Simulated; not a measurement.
# VN, a composed functional: a self-consistent calculation at fixed positions

Program: an electronic-structure code (development build), plane waves with its own PAW datasets. The cell is strained, with displaced atoms. It was generated, and needn't be a real material.

## Input

Lengths are in Å, energies in eV and positions fractional. Keys for the starting density, mixing and convergence are left out.

```yaml
crystal:
  lattice:
    - [0.008305, 2.06905, 2.077894]
    - [2.068442, 0.003735, 2.082464]
    - [2.057017, 2.062195, 0.01516]
  atoms:
    - { symbol: V, position: [0.512153, 0.533834, 0.499575] }
    - { symbol: "N", position: [0.997032, 0.020988, 0.983467] }
kpoints:
  mp_grid: { grid: [5, 5, 5], shift: [0, 0, 0] }
magnetization:
  spin_polarized: false
scf:
  occupations: { method: fermi_dirac }
hamiltonian:
  pseudopotentials: { kind: paw }
  xc:
    exchange: pbe
    correlation: pbe
    exx: { coeff: 0.115, omega: 0.196 }
basis:
  ecutwfc: 420
```

## Result

The hybrid ran on the mesh above. Its free energy and density were then corrected to a 7×7×7 mesh, by adding the change that a PBE run showed between the two meshes.

- Free energy: -3297.5448 eV per cell, -1648.7724 eV per atom (its zero depends on the PAW datasets)
- Valence electrons: 18
- k-points at the start of the run: 63
- Spin: not polarised

Electrons near each atom are the smooth valence density's integral over a sphere (radii in Å: V 1.40, N 1.02). The spheres may overlap, only waves up to 11 Å⁻¹ are summed, and the values aren't ionic charges.

| Atom | Electrons |
|---|---|
| V 1 | 13.06 |
| N 2 | 5.10 |

Long-wave Fourier components of the smooth valence density, as its integral over the cell times exp(-iG·r), in electrons:

| h k l | d, Å | Re | Im |
|---|---|---|---|
| 1 1 1 | 2.395 | -3.87 | 1.95 |
| 0 1 0 | 2.389 | -4.01 | 1.10 |
| 1 0 0 | 2.382 | -4.11 | 0.58 |
| 0 0 1 | 2.372 | -4.14 | 0.27 |
| 1 1 0 | 2.072 | 7.86 | -1.93 |
| 1 0 1 | 2.064 | 8.03 | -0.17 |
| 0 1 1 | 2.058 | 7.91 | -1.28 |
| 1 2 1 | 1.468 | 4.10 | -1.82 |
| 2 1 1 | 1.466 | 4.30 | -1.23 |
| 0 1 -1 | 1.459 | 4.36 | -0.98 |
| 1 -1 0 | 1.459 | 4.42 | 0.62 |
| 1 1 2 | 1.456 | 4.31 | -0.87 |
| 1 0 -1 | 1.454 | 4.42 | -0.36 |
| 2 2 1 | 1.253 | -1.59 | 1.31 |

This state isn't known to be the ground state.
